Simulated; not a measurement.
# Nd2O2, PBEsol: a self-consistent calculation at fixed positions

Program: an electronic-structure code (development build), plane waves with its own PAW datasets. The cell is a known structure type with other elements put in, at an estimated volume. It was generated, and needn't be a real material.

## Input

Lengths are in Å, energies in eV and positions fractional. Keys for the starting density, mixing and convergence are left out.

```yaml
crystal:
  lattice:
    - [2.64759787, 2.64759787, 0.0]
    - [-2.64759787, 2.64759787, 0.0]
    - [0.0, 0.0, 5.29519575]
  atoms:
    - { symbol: Nd, position: [0.0, 0.0, 0.0], spin: 4.0 }
    - { symbol: Nd, position: [0.5, 0.5, 0.5], spin: 4.0 }
    - { symbol: O, position: [0.0, 0.0, 0.5] }
    - { symbol: O, position: [0.5, 0.5, 0.0] }
kpoints:
  mp_grid: { grid: [5, 5, 4], shift: [0.5, 0.5, 0.0] }
magnetization:
  spin_polarized: true
scf:
  occupations: { method: fermi_dirac }
hamiltonian:
  pseudopotentials: { kind: paw }
  xc: pbesol
basis:
  ecutwfc: 420
```

## Result

- Free energy: -15598.8999 eV per cell, -3899.7250 eV per atom (its zero depends on the PAW datasets)
- Energy extrapolated to zero smearing: -15598.6873 eV per cell
- Valence electrons: 40
- k-points at the start of the run: 18
- Spin: collinear
- Total spin moment of the cell: about 7.5 μB

Electrons near each atom are the smooth valence density's integral over a sphere (radii in Å: Nd 1.40, O 0.95). The spheres may overlap, only waves up to 11 Å⁻¹ are summed, and the values aren't ionic charges. The spin moments are the program's own, from other spheres that don't overlap.

| Atom | Electrons | Spin moment, μB |
|---|---|---|
| Nd 1 | 11.56 | 3.36 |
| Nd 2 | 11.56 | 3.36 |
| O 3 | 5.54 | -0.07 |
| O 4 | 5.54 | -0.07 |

Long-wave Fourier components of the smooth valence density, as its integral over the cell times exp(-iG·r), in electrons:

| h k l | d, Å | Re | Im |
|---|---|---|---|
| 0 1 1 | 3.057 | 4.48 | 0.00 |
| 0 1 -1 | 3.057 | 4.48 | 0.00 |
| 1 0 1 | 3.057 | 4.48 | 0.00 |
| 1 0 -1 | 3.057 | 4.48 | 0.00 |
| 0 0 2 | 2.648 | 19.4 | 0.00 |
| 1 1 0 | 2.648 | 19.4 | 0.00 |
| 1 -1 0 | 2.648 | 19.4 | 0.00 |
| 1 1 2 | 1.872 | 10.7 | 0.00 |
| 1 1 -2 | 1.872 | 10.7 | 0.00 |
| 1 -1 2 | 1.872 | 10.7 | 0.00 |
| 1 -1 -2 | 1.872 | 10.7 | 0.00 |
| 0 2 0 | 1.872 | 10.7 | 0.00 |
| 2 0 0 | 1.872 | 10.7 | 0.00 |
| 0 1 3 | 1.597 | -0.92 | 0.00 |

This state isn't known to be the ground state. An open f shell has many self-consistent states, and a run often ends in a higher one.
